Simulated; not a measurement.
# AlK2O6H4F, r2SCAN: a self-consistent calculation at fixed positions

Program: an electronic-structure code (development build), plane waves with its own PAW datasets. The cell is a crystal's, with a point defect. It was generated, and needn't be a real material.

## Input

Lengths are in Å, energies in eV and positions fractional. Keys for the starting density, mixing and convergence are left out.

```yaml
crystal:
  lattice:
    - [0.039172, 5.531097, 0.008533]
    - [5.437293, 0.039172, -0.091011]
    - [2.814952, 2.777941, -4.965338]
  atoms:
    - { symbol: Al, position: [0.506077, 0.508386, 0.987358] }
    - { symbol: K, position: [0.248872, 0.754463, 0.495218] }
    - { symbol: K, position: [0.750959, 0.248284, 0.496181] }
    - { symbol: O, position: [0.31653, 0.316573, 0.373794] }
    - { symbol: O, position: [0.683553, 0.685795, 0.629025] }
    - { symbol: O, position: [0.754733, 0.745779, 0.001048] }
    - { symbol: O, position: [0.752462, 0.247505, 0.002171] }
    - { symbol: O, position: [0.244256, 0.247094, 0.001747] }
    - { symbol: O, position: [0.242775, 0.757929, 0.999035] }
    - { symbol: H, position: [0.876761, 0.876482, 0.996932] }
    - { symbol: H, position: [0.870494, 0.123145, 0.001515] }
    - { symbol: H, position: [0.127219, 0.126889, 0.002266] }
    - { symbol: H, position: [0.118534, 0.87793, 0.002916] }
    - { symbol: F, position: [0.02497, 0.162692, 0.789128] }
kpoints:
  mp_grid: { grid: [4, 4, 4], shift: [0.5, 0.0, 0.5] }
magnetization:
  spin_polarized: false
scf:
  occupations: { method: fermi_dirac, width: 0.1213 }
  lower_state_search: "off"
hamiltonian:
  pseudopotentials: { kind: paw }
  xc: r2scan
basis:
  ecutwfc: 500
```

## Result

- Free energy: -7902.7056 eV per cell, -564.4790 eV per atom (its zero depends on the PAW datasets)
- Energy extrapolated to zero smearing: -7902.4863 eV per cell
- Valence electrons: 68
- k-points at the start of the run: 32
- Spin: not polarised

Electrons near each atom are the smooth valence density's integral over a sphere (radii in Å: Al 1.40, K 1.40, O 0.95, H 0.66, F 0.96). The spheres may overlap, only waves up to 11 Å⁻¹ are summed, and the values aren't ionic charges.

| Atom | Electrons |
|---|---|
| Al 1 | 3.53 |
| K 2 | 7.84 |
| K 3 | 7.84 |
| O 4 | 5.46 |
| O 5 | 5.56 |
| O 6 | 5.79 |
| O 7 | 5.80 |
| O 8 | 5.83 |
| O 9 | 5.80 |
| H 10 | 1.12 |
| H 11 | 1.38 |
| H 12 | 1.22 |
| H 13 | 1.16 |
| F 14 | 6.81 |

Long-wave Fourier components of the smooth valence density, as its integral over the cell times exp(-iG·r), in electrons:

| h k l | d, Å | Re | Im |
|---|---|---|---|
| 0 0 1 | 4.922 | 6.21 | 5.86 |
| 1 0 0 | 4.829 | 3.20 | -0.97 |
| 0 1 1 | 4.824 | 2.43 | 1.91 |
| 1 0 1 | 4.815 | -0.36 | 5.68 |
| 0 1 0 | 4.694 | 0.17 | -5.18 |
| 1 1 1 | 3.905 | 5.80 | 0.23 |
| 1 -1 0 | 3.849 | 3.99 | 3.96 |
| 1 1 2 | 3.091 | 5.66 | 6.03 |
| 1 -1 -1 | 3.070 | 10.4 | -3.26 |
| 1 1 0 | 3.028 | 7.39 | -5.38 |
| 1 -1 1 | 2.995 | 2.09 | 4.37 |
| 0 1 2 | 2.850 | 8.96 | 5.05 |
| 1 0 -1 | 2.826 | 10.1 | -5.15 |
| 1 0 2 | 2.818 | 5.62 | 3.03 |

This state isn't known to be the ground state.
